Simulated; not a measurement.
# Ni3Al3Tb3, PBE: a self-consistent calculation at fixed positions

Program: an electronic-structure code (development build), plane waves with its own PAW datasets. The cell is strained, with displaced atoms. It was generated, and needn't be a real material.

## Input

Lengths are in Å, energies in eV and positions fractional. Keys for the starting density, mixing and convergence are left out.

```yaml
crystal:
  lattice:
    - [7.267214, -0.198967, 0.01457]
    - [-3.805917, 6.258892, 0.118107]
    - [0.008395, 0.083419, 4.040481]
  atoms:
    - { symbol: Ni, position: [0.996161, 0.030172, 0.483677] }
    - { symbol: Al, position: [0.247668, 0.009768, 0.971665] }
    - { symbol: Al, position: [0.744881, 0.757499, 0.028364] }
    - { symbol: Al, position: [0.018642, 0.249682, 0.015204] }
    - { symbol: Ni, position: [0.348665, 0.689591, 0.982816] }
    - { symbol: Ni, position: [0.668066, 0.334468, 0.002412] }
    - { symbol: Tb, position: [0.545446, 0.012933, 0.516607] }
    - { symbol: Tb, position: [0.46317, 0.462052, 0.490145] }
    - { symbol: Tb, position: [0.997222, 0.538804, 0.50068] }
kpoints:
  mp_grid: { grid: [3, 3, 5], shift: [0.5, 0.0, 0.0] }
magnetization:
  spin_polarized: false
scf:
  occupations: { method: fermi_dirac }
  lower_state_search: "off"
hamiltonian:
  pseudopotentials: { kind: paw }
  xc: pbe
basis:
  ecutwfc: 420
```

## Result

- Free energy: -48951.2373 eV per cell, -5439.0264 eV per atom (its zero depends on the PAW datasets)
- Energy extrapolated to zero smearing: -48950.0074 eV per cell
- Valence electrons: 120
- k-points at the start of the run: 23
- Spin: not polarised

Electrons near each atom are the smooth valence density's integral over a sphere (radii in Å: Ni 1.38, Al 1.40, Tb 1.40). The spheres may overlap, only waves up to 11 Å⁻¹ are summed, and the values aren't ionic charges.

| Atom | Electrons |
|---|---|
| Ni 1 | 17.49 |
| Al 2 | 1.98 |
| Al 3 | 2.04 |
| Al 4 | 2.08 |
| Ni 5 | 17.55 |
| Ni 6 | 17.56 |
| Tb 7 | 16.95 |
| Tb 8 | 16.92 |
| Tb 9 | 16.89 |

Long-wave Fourier components of the smooth valence density, as its integral over the cell times exp(-iG·r), in electrons:

| h k l | d, Å | Re | Im |
|---|---|---|---|
| 1 -1 0 | 6.408 | -14.3 | 2.31 |
| 0 1 0 | 6.149 | -11.7 | -3.44 |
| 1 0 0 | 6.104 | -14.6 | 2.27 |
| 0 0 1 | 4.038 | -23.1 | 0.37 |
| 1 -2 0 | 3.657 | 27.8 | 18.1 |
| 2 -1 0 | 3.629 | 29.1 | -8.32 |
| 1 1 0 | 3.487 | 28.9 | 5.49 |
| 1 -1 -1 | 3.442 | -15.0 | 1.94 |
| 0 1 1 | 3.441 | -15.8 | 4.79 |
| 1 0 1 | 3.408 | -16.0 | -3.25 |
| 1 -1 1 | 3.391 | -17.3 | -7.10 |
| 1 0 -1 | 3.329 | -18.5 | 2.37 |
| 0 1 -1 | 3.313 | -12.0 | 4.22 |
| 2 -2 0 | 3.204 | 33.4 | 6.51 |

This state isn't known to be the ground state.
